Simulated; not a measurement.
# C2H4Cl2F, r2SCAN: a self-consistent calculation at fixed positions

Program: an electronic-structure code (development build), plane waves with its own PAW datasets. The cell is a crystal's, with a point defect. It was generated, and needn't be a real material.

## Input

Lengths are in Å, energies in eV and positions fractional. Keys for the starting density, mixing and convergence are left out.

```yaml
crystal:
  lattice:
    - [7.017489, 0.033925, 0.032544]
    - [0.020792, 4.178503, -0.12339]
    - [-1.603502, -0.149744, 5.005325]
  atoms:
    - { symbol: C, position: [0.187581, 0.842257, 0.340338] }
    - { symbol: C, position: [0.814931, 0.377545, 0.651737] }
    - { symbol: H, position: [0.146841, 0.596013, 0.296416] }
    - { symbol: H, position: [0.860884, 0.120137, 0.716014] }
    - { symbol: H, position: [0.267945, 0.895855, 0.572676] }
    - { symbol: H, position: [0.742432, 0.404209, 0.420257] }
    - { symbol: Cl, position: [0.369575, 0.997719, 0.177795] }
    - { symbol: Cl, position: [0.634221, 0.480541, 0.834292] }
    - { symbol: F, position: [0.014976, 0.033242, 0.261701] }
kpoints:
  mp_grid: { grid: [3, 4, 4], shift: [0.5, 0.5, 0.5] }
magnetization:
  spin_polarized: false
scf:
  occupations: { method: fermi_dirac, width: 0.07 }
  lower_state_search: "off"
hamiltonian:
  pseudopotentials: { kind: paw }
  xc: r2scan
basis:
  ecutwfc: 500
```

## Result

- Free energy: -3542.0756 eV per cell, -393.5640 eV per atom (its zero depends on the PAW datasets)
- Energy extrapolated to zero smearing: -3542.0378 eV per cell
- Valence electrons: 33
- k-points at the start of the run: 24
- Spin: not polarised

Electrons near each atom are the smooth valence density's integral over a sphere (radii in Å: C 1.06, H 0.66, Cl 1.28, F 0.96). The spheres may overlap, only waves up to 11 Å⁻¹ are summed, and the values aren't ionic charges.

| Atom | Electrons |
|---|---|
| C 1 | 4.42 |
| C 2 | 3.83 |
| H 3 | 0.91 |
| H 4 | 0.78 |
| H 5 | 0.77 |
| H 6 | 0.75 |
| Cl 7 | 6.24 |
| Cl 8 | 6.23 |
| F 9 | 6.80 |

Long-wave Fourier components of the smooth valence density, as its integral over the cell times exp(-iG·r), in electrons:

| h k l | d, Å | Re | Im |
|---|---|---|---|
| 1 0 0 | 6.693 | 2.14 | -0.49 |
| 0 0 1 | 5.006 | -0.78 | -6.59 |
| 1 0 -1 | 4.752 | 7.41 | 6.21 |
| 0 1 0 | 4.173 | 5.40 | -1.48 |
| 1 -1 0 | 3.554 | -0.25 | -9.00 |
| 1 0 1 | 3.532 | -14.6 | -5.30 |
| 1 1 0 | 3.528 | 10.7 | -10.9 |
| 2 0 0 | 3.346 | -0.21 | -0.73 |
| 0 1 -1 | 3.301 | -3.12 | 13.1 |
| 2 0 -1 | 3.274 | 0.65 | 5.11 |
| 1 1 -1 | 3.215 | -2.66 | 1.10 |
| 0 1 1 | 3.118 | 2.43 | -13.0 |
| 1 -1 -1 | 3.062 | 2.81 | 1.22 |
| 1 -1 1 | 2.758 | 1.76 | -2.13 |

This state isn't known to be the ground state.
